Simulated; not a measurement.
# SeO2Tm2, r2SCAN +U: a self-consistent calculation at fixed positions

Program: an electronic-structure code (development build), plane waves with its own PAW datasets. The cell is a known structure type with other elements put in, then strained and with its atoms displaced. It was generated, and needn't be a real material.

## Input

Lengths are in Å, energies in eV and positions fractional. Keys for the starting density, mixing and convergence are left out.

```yaml
crystal:
  lattice:
    - [3.874429, 0.038469, -0.084333]
    - [-1.903899, 3.264098, 0.054148]
    - [-0.149243, 0.024483, 6.907545]
  atoms:
    - { symbol: Se, position: [0.006087, 0.014987, 0.999748] }
    - { symbol: O, position: [0.334549, 0.660697, 0.619834] }
    - { symbol: O, position: [0.668218, 0.319847, 0.379896] }
    - { symbol: Tm, position: [0.319168, 0.656356, 0.289555], spin: 2.0 }
    - { symbol: Tm, position: [0.663126, 0.328159, 0.704425], spin: -2.0 }
kpoints:
  mp_grid: { grid: [5, 6, 3], shift: [0.0, 0.5, 0.5] }
magnetization:
  spin_polarized: true
scf:
  occupations: { method: fermi_dirac }
hamiltonian:
  pseudopotentials: { kind: paw }
  xc: r2scan
  hubbard:
    projectors: all-electron-ortho-atomic
    sites: [{ species: Tm, l: f, u_eff: 2.17 }]
basis:
  ecutwfc: 500
```

## Result

- Free energy: -32471.5780 eV per cell, -6494.3156 eV per atom (its zero depends on the PAW datasets)
- Energy extrapolated to zero smearing: -32471.5744 eV per cell
- Valence electrons: 74
- k-points at the start of the run: 45
- Spin: collinear
- Total spin moment of the cell: about 0.0 μB

Electrons near each atom are the smooth valence density's integral over a sphere (radii in Å: Se 1.40, O 0.95, Tm 1.40). The spheres may overlap, only waves up to 11 Å⁻¹ are summed, and the values aren't ionic charges. The spin moments are the program's own, from other spheres that don't overlap.

| Atom | Electrons | Spin moment, μB |
|---|---|---|
| Se 1 | 15.24 | 0.00 |
| O 2 | 5.74 | 0.00 |
| O 3 | 5.74 | 0.00 |
| Tm 4 | 20.74 | 1.96 |
| Tm 5 | 20.76 | -1.96 |

Long-wave Fourier components of the smooth valence density, as the integral over the cell of the density times exp(-iG·r), in electrons:

| h k l | d, Å | Re | Im |
|---|---|---|---|
| 0 0 1 | 6.902 | -4.56 | -0.19 |
| 0 0 2 | 3.451 | -16.2 | -1.06 |
| 1 0 0 | 3.365 | -8.79 | -1.27 |
| 1 -1 0 | 3.305 | -10.4 | 0.90 |
| 0 1 0 | 3.283 | -9.97 | -2.21 |
| 1 0 -1 | 3.066 | 39.8 | 0.71 |
| 1 -1 -1 | 3.030 | -1.65 | 0.22 |
| 1 0 1 | 2.985 | -2.77 | -2.16 |
| 0 1 1 | 2.974 | 38.4 | 0.86 |
| 0 1 -1 | 2.956 | -1.87 | -1.15 |
| 1 -1 1 | 2.935 | 38.6 | 1.51 |
| 1 0 -2 | 2.451 | 14.6 | -0.48 |
| 1 -1 -2 | 2.438 | 26.4 | 0.25 |
| 0 1 2 | 2.388 | 15.6 | -0.41 |

This state isn't known to be the ground state. An open f shell has many self-consistent states, and a run often ends in a higher one.
